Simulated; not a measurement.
# Ge4Ca2Be4, PBE: a self-consistent calculation at fixed positions

Program: an electronic-structure code (development build), plane waves with its own PAW datasets. The cell is strained, with displaced atoms. It was generated, and needn't be a real material.

## Input

Lengths are in Å, energies in eV and positions fractional. Keys for the starting density, mixing and convergence are left out.

```yaml
crystal:
  lattice:
    - [3.90789, -0.015487, -0.016493]
    - [-0.015487, 3.885067, 0.000508]
    - [-0.0407, 0.001254, 9.67258]
  atoms:
    - { symbol: Ge, position: [0.254694, 0.256697, 0.365237] }
    - { symbol: Ge, position: [0.736363, 0.769757, 0.632903] }
    - { symbol: Ca, position: [0.264334, 0.248444, 0.757102] }
    - { symbol: Ca, position: [0.745037, 0.789949, 0.2492] }
    - { symbol: Be, position: [0.242542, 0.280689, 0.133475] }
    - { symbol: Be, position: [0.724672, 0.762014, 0.893964] }
    - { symbol: Ge, position: [0.717569, 0.275364, 0.018565] }
    - { symbol: Ge, position: [0.212176, 0.719022, 0.999649] }
    - { symbol: Be, position: [0.761636, 0.230648, 0.509317] }
    - { symbol: Be, position: [0.273978, 0.75975, 0.517924] }
kpoints:
  mp_grid: { grid: [5, 5, 2], shift: [0.0, 0.5, 0.0] }
magnetization:
  spin_polarized: false
scf:
  occupations: { method: fermi_dirac }
  lower_state_search: "off"
hamiltonian:
  pseudopotentials: { kind: paw }
  xc: pbe
basis:
  ecutwfc: 420
```

## Result

- Free energy: -21186.0043 eV per cell, -2118.6004 eV per atom (its zero depends on the PAW datasets)
- Energy extrapolated to zero smearing: -21185.9821 eV per cell
- Valence electrons: 84
- k-points at the start of the run: 26
- Spin: not polarised

Electrons near each atom are the smooth valence density's integral over a sphere (radii in Å: Ge 1.40, Ca 1.40, Be 1.31). The spheres may overlap, only waves up to 11 Å⁻¹ are summed, and the values aren't ionic charges.

| Atom | Electrons |
|---|---|
| Ge 1 | 13.24 |
| Ge 2 | 13.35 |
| Ca 3 | 8.60 |
| Ca 4 | 8.65 |
| Be 5 | 2.40 |
| Be 6 | 2.30 |
| Ge 7 | 13.39 |
| Ge 8 | 13.39 |
| Be 9 | 2.03 |
| Be 10 | 2.05 |

Long-wave Fourier components of the smooth valence density, as its integral over the cell times exp(-iG·r), in electrons:

| h k l | d, Å | Re | Im |
|---|---|---|---|
| 0 0 1 | 9.672 | 8.30 | -1.58 |
| 0 0 2 | 4.836 | 8.07 | -2.59 |
| 1 0 0 | 3.908 | -1.96 | 0.08 |
| 0 1 0 | 3.885 | -1.13 | -0.31 |
| 1 0 -1 | 3.634 | 4.16 | 0.48 |
| 1 0 1 | 3.613 | -1.86 | -0.95 |
| 0 1 1 | 3.605 | -10.3 | -0.03 |
| 0 1 -1 | 3.605 | 1.15 | -0.34 |
| 0 0 3 | 3.224 | 32.9 | -2.42 |
| 1 0 -2 | 3.052 | -19.9 | -0.61 |
| 0 1 2 | 3.029 | 11.7 | -0.32 |
| 0 1 -2 | 3.028 | -21.3 | 1.92 |
| 1 0 2 | 3.027 | 22.0 | 1.11 |
| 1 -1 0 | 2.766 | 10.6 | -0.32 |

This state isn't known to be the ground state.
